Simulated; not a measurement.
# C6Rb2Ga, r2SCAN: a self-consistent calculation at fixed positions

Program: an electronic-structure code (development build), plane waves with its own PAW datasets. The cell is a known structure type with other elements put in, at an estimated volume. It was generated, and needn't be a real material.

## Input

Lengths are in Å, energies in eV and positions fractional. Keys for the starting density, mixing and convergence are left out.

```yaml
crystal:
  lattice:
    - [0.0, 4.328947, 4.328947]
    - [4.328947, 0.0, 4.328947]
    - [4.328947, 4.328947, 0.0]
  atoms:
    - { symbol: C, position: [0.75, 0.25, 0.25] }
    - { symbol: C, position: [0.25, 0.75, 0.25] }
    - { symbol: C, position: [0.25, 0.75, 0.75] }
    - { symbol: C, position: [0.75, 0.25, 0.75] }
    - { symbol: C, position: [0.25, 0.25, 0.75] }
    - { symbol: C, position: [0.75, 0.75, 0.25] }
    - { symbol: Rb, position: [0.25, 0.25, 0.25] }
    - { symbol: Rb, position: [0.75, 0.75, 0.75] }
    - { symbol: Ga, position: [0.0, 0.0, 0.0] }
kpoints:
  mp_grid: { grid: [4, 4, 4], shift: [0.0, 0.0, 0.0] }
magnetization:
  spin_polarized: false
scf:
  occupations: { method: fermi_dirac, width: 0.0107 }
  lower_state_search: "off"
hamiltonian:
  pseudopotentials: { kind: paw }
  xc: r2scan
basis:
  ecutwfc: 500
```

## Result

- Free energy: -11824.5296 eV per cell, -1313.8366 eV per atom (its zero depends on the PAW datasets)
- Energy extrapolated to zero smearing: -11824.5266 eV per cell
- Valence electrons: 55
- k-points at the start of the run: 8
- Spin: not polarised

Electrons near each atom are the smooth valence density's integral over a sphere (radii in Å: C 1.06, Rb 1.40, Ga 1.40). The spheres may overlap, only waves up to 11 Å⁻¹ are summed, and the values aren't ionic charges.

| Atom | Electrons |
|---|---|
| C 1 | 3.05 |
| C 2 | 3.05 |
| C 3 | 3.05 |
| C 4 | 3.05 |
| C 5 | 3.05 |
| C 6 | 3.05 |
| Rb 7 | 7.56 |
| Rb 8 | 7.56 |
| Ga 9 | 12.54 |

Long-wave Fourier components of the smooth valence density, as its integral over the cell times exp(-iG·r), in electrons:

| h k l | d, Å | Re | Im |
|---|---|---|---|
| 0 1 0 | 4.999 | 11.0 | 0.00 |
| 1 0 0 | 4.999 | 11.0 | 0.00 |
| 1 1 1 | 4.999 | 11.0 | 0.00 |
| 0 0 1 | 4.999 | 11.0 | 0.00 |
| 0 1 1 | 4.329 | 4.66 | 0.00 |
| 1 0 1 | 4.329 | 4.66 | 0.00 |
| 1 1 0 | 4.329 | 4.66 | 0.00 |
| 1 2 1 | 3.061 | 13.3 | 0.00 |
| 1 -1 0 | 3.061 | 13.3 | 0.00 |
| 2 1 1 | 3.061 | 13.3 | 0.00 |
| 0 1 -1 | 3.061 | 13.3 | 0.00 |
| 1 0 -1 | 3.061 | 13.3 | 0.00 |
| 1 1 2 | 3.061 | 13.3 | 0.00 |
| 0 2 1 | 2.611 | 8.32 | 0.00 |

This state isn't known to be the ground state.
